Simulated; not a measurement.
# Sb2Br6, a composed functional: a self-consistent calculation at fixed positions

Program: an electronic-structure code (development build), plane waves with its own PAW datasets. The cell is a known structure type with other elements put in, at an estimated volume. It was generated, and needn't be a real material.

## Input

Lengths are in Å, energies in eV and positions fractional. Keys for the starting density, mixing and convergence are left out.

```yaml
crystal:
  lattice:
    - [8.00354, 0.0, 0.0]
    - [-4.00177, 6.931271, 0.0]
    - [0.0, 0.0, 4.618383]
  atoms:
    - { symbol: Sb, position: [0.3333, 0.6667, 0.25] }
    - { symbol: Sb, position: [0.6666, 0.3333, 0.75] }
    - { symbol: Br, position: [0.375, 0.292, 0.25] }
    - { symbol: Br, position: [0.083, 0.375, 0.75] }
    - { symbol: Br, position: [0.708, 0.083, 0.25] }
    - { symbol: Br, position: [0.625, 0.708, 0.75] }
    - { symbol: Br, position: [0.917, 0.625, 0.25] }
    - { symbol: Br, position: [0.292, 0.917, 0.75] }
kpoints:
  mp_grid: { grid: [3, 3, 4], shift: [0.0, 0.0, 0.5] }
magnetization:
  spin_polarized: false
scf:
  occupations: { method: fermi_dirac }
  lower_state_search: "off"
hamiltonian:
  pseudopotentials: { kind: paw }
  xc: { exchange: { b88: 0.53, pbe: 0.47 }, correlation: pbe }
basis:
  ecutwfc: 420
```

## Result

- Free energy: -29730.2841 eV per cell, -3716.2855 eV per atom (its zero depends on the PAW datasets)
- Energy extrapolated to zero smearing: -29730.2840 eV per cell
- Valence electrons: 72
- k-points at the start of the run: 10
- Spin: not polarised

Electrons near each atom are the smooth valence density's integral over a sphere (radii in Å: Sb 1.40, Br 1.40). The spheres may overlap, only waves up to 11 Å⁻¹ are summed, and the values aren't ionic charges.

| Atom | Electrons |
|---|---|
| Sb 1 | 12.54 |
| Sb 2 | 12.54 |
| Br 3 | 5.96 |
| Br 4 | 5.96 |
| Br 5 | 5.96 |
| Br 6 | 5.96 |
| Br 7 | 5.96 |
| Br 8 | 5.96 |

Long-wave Fourier components of the smooth valence density, as its integral over the cell times exp(-iG·r), in electrons:

| h k l | d, Å | Re | Im |
|---|---|---|---|
| 0 1 0 | 6.931 | -14.2 | 0.00 |
| 1 0 0 | 6.931 | -14.2 | 0.00 |
| 1 -1 0 | 6.931 | -14.2 | 0.00 |
| 1 1 0 | 4.002 | 10.9 | 0.01 |
| 1 -2 0 | 4.002 | 10.9 | 0.01 |
| 2 -1 0 | 4.002 | 10.9 | 0.01 |
| 0 1 1 | 3.843 | 11.6 | 0.00 |
| 0 1 -1 | 3.843 | -11.6 | 0.00 |
| 1 0 1 | 3.843 | -11.6 | -0.01 |
| 1 0 -1 | 3.843 | 11.6 | 0.01 |
| 1 -1 1 | 3.843 | 11.6 | 0.01 |
| 1 -1 -1 | 3.843 | -11.6 | -0.01 |
| 0 2 0 | 3.466 | -12.1 | 0.00 |
| 2 0 0 | 3.466 | -12.1 | -0.01 |

This state isn't known to be the ground state.
